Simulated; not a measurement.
# BTe, PBE: a self-consistent calculation at fixed positions

Program: an electronic-structure code (development build), plane waves with its own PAW datasets. The cell is a known structure type with other elements put in, at an estimated volume. It was generated, and needn't be a real material.

## Input

Lengths are in Å, energies in eV and positions fractional. Keys for the starting density, mixing and convergence are left out.

```yaml
crystal:
  lattice:
    - [0.0, 2.843859, 2.843859]
    - [2.843859, 0.0, 2.843859]
    - [2.843859, 2.843859, 0.0]
  atoms:
    - { symbol: B, position: [0.0, 0.0, 0.0] }
    - { symbol: Te, position: [0.25, 0.25, 0.25] }
kpoints:
  mp_grid: { grid: [6, 6, 6], shift: [0.0, 0.0, 0.0] }
magnetization:
  spin_polarized: false
scf:
  occupations: { method: fermi_dirac }
  lower_state_search: "off"
hamiltonian:
  pseudopotentials: { kind: paw }
  xc: pbe
basis:
  ecutwfc: 420
```

## Result

- Free energy: -7133.6797 eV per cell, -3566.8399 eV per atom (its zero depends on the PAW datasets)
- Energy extrapolated to zero smearing: -7133.6453 eV per cell
- Valence electrons: 19
- k-points at the start of the run: 16
- Spin: not polarised

Electrons near each atom are the smooth valence density's integral over a sphere (radii in Å: B 1.15, Te 1.40). The spheres may overlap, only waves up to 11 Å⁻¹ are summed, and the values aren't ionic charges.

| Atom | Electrons |
|---|---|
| B 1 | 2.42 |
| Te 2 | 14.04 |

Long-wave Fourier components of the smooth valence density, as its integral over the cell times exp(-iG·r), in electrons:

| h k l | d, Å | Re | Im |
|---|---|---|---|
| 0 0 1 | 3.284 | 1.51 | -10.0 |
| 0 1 0 | 3.284 | 1.51 | -10.0 |
| 1 0 0 | 3.284 | 1.51 | -10.0 |
| 1 1 1 | 3.284 | 1.51 | 10.0 |
| 0 1 1 | 2.844 | -7.73 | 0.00 |
| 1 0 1 | 2.844 | -7.73 | 0.00 |
| 1 1 0 | 2.844 | -7.73 | 0.00 |
| 1 2 1 | 2.011 | 6.47 | 0.00 |
| 2 1 1 | 2.011 | 6.47 | 0.00 |
| 0 1 -1 | 2.011 | 6.47 | 0.00 |
| 1 0 -1 | 2.011 | 6.47 | 0.00 |
| 1 1 2 | 2.011 | 6.47 | 0.00 |
| 1 -1 0 | 2.011 | 6.47 | 0.00 |
| 0 1 2 | 1.715 | 0.12 | 4.78 |

This state isn't known to be the ground state.
